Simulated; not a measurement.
# Rh2BaP2, r2SCAN: a self-consistent calculation at fixed positions

Program: an electronic-structure code (development build), plane waves with its own PAW datasets. The cell is a known structure type with other elements put in, then strained and with its atoms displaced. It was generated, and needn't be a real material.

## Input

Lengths are in Å, energies in eV and positions fractional. Keys for the starting density, mixing and convergence are left out.

```yaml
crystal:
  lattice:
    - [0.003572, 3.876603, -0.003485]
    - [3.89977, 0.003572, 0.026199]
    - [1.909228, 1.945733, -6.306894]
  atoms:
    - { symbol: Rh, position: [0.754807, 0.270119, 0.494643] }
    - { symbol: Rh, position: [0.260655, 0.784728, 0.48688] }
    - { symbol: Ba, position: [0.984874, 0.970404, 0.012254] }
    - { symbol: P, position: [0.310849, 0.348674, 0.309954] }
    - { symbol: P, position: [0.652622, 0.636716, 0.692735] }
kpoints:
  mp_grid: { grid: [5, 5, 3], shift: [0.5, 0.5, 0.5] }
magnetization:
  spin_polarized: false
scf:
  occupations: { method: fermi_dirac }
  lower_state_search: "off"
hamiltonian:
  pseudopotentials: { kind: paw }
  xc: r2scan
basis:
  ecutwfc: 500
```

## Result

- Free energy: -20318.3756 eV per cell, -4063.6751 eV per atom (its zero depends on the PAW datasets)
- Energy extrapolated to zero smearing: -20318.3251 eV per cell
- Valence electrons: 54
- k-points at the start of the run: 38
- Spin: not polarised

Electrons near each atom are the smooth valence density's integral over a sphere (radii in Å: Rh 1.40, Ba 1.40, P 1.39). The spheres may overlap, only waves up to 11 Å⁻¹ are summed, and the values aren't ionic charges.

| Atom | Electrons |
|---|---|
| Rh 1 | 16.88 |
| Rh 2 | 16.83 |
| Ba 3 | 7.40 |
| P 4 | 5.46 |
| P 5 | 5.10 |

Long-wave Fourier components of the smooth valence density, as the integral over the cell of the density times exp(-iG·r), in electrons:

| h k l | d, Å | Re | Im |
|---|---|---|---|
| 0 0 1 | 6.318 | -25.7 | -2.32 |
| 0 1 0 | 3.740 | 2.56 | 0.56 |
| 0 1 1 | 3.712 | 1.49 | 0.50 |
| 1 0 1 | 3.708 | 1.19 | -0.27 |
| 1 0 0 | 3.704 | 1.77 | 0.18 |
| 0 0 2 | 3.159 | 22.7 | 2.08 |
| 0 1 -1 | 2.881 | 4.62 | 1.31 |
| 1 0 2 | 2.855 | 6.60 | 0.15 |
| 1 0 -1 | 2.850 | 6.92 | 0.81 |
| 0 1 2 | 2.842 | 5.99 | 0.18 |
| 1 1 1 | 2.752 | -13.9 | 4.31 |
| 1 -1 0 | 2.747 | -14.0 | -2.51 |
| 1 1 0 | 2.530 | 19.2 | -3.54 |
| 1 -1 1 | 2.529 | 19.8 | 2.89 |

This state isn't known to be the ground state.
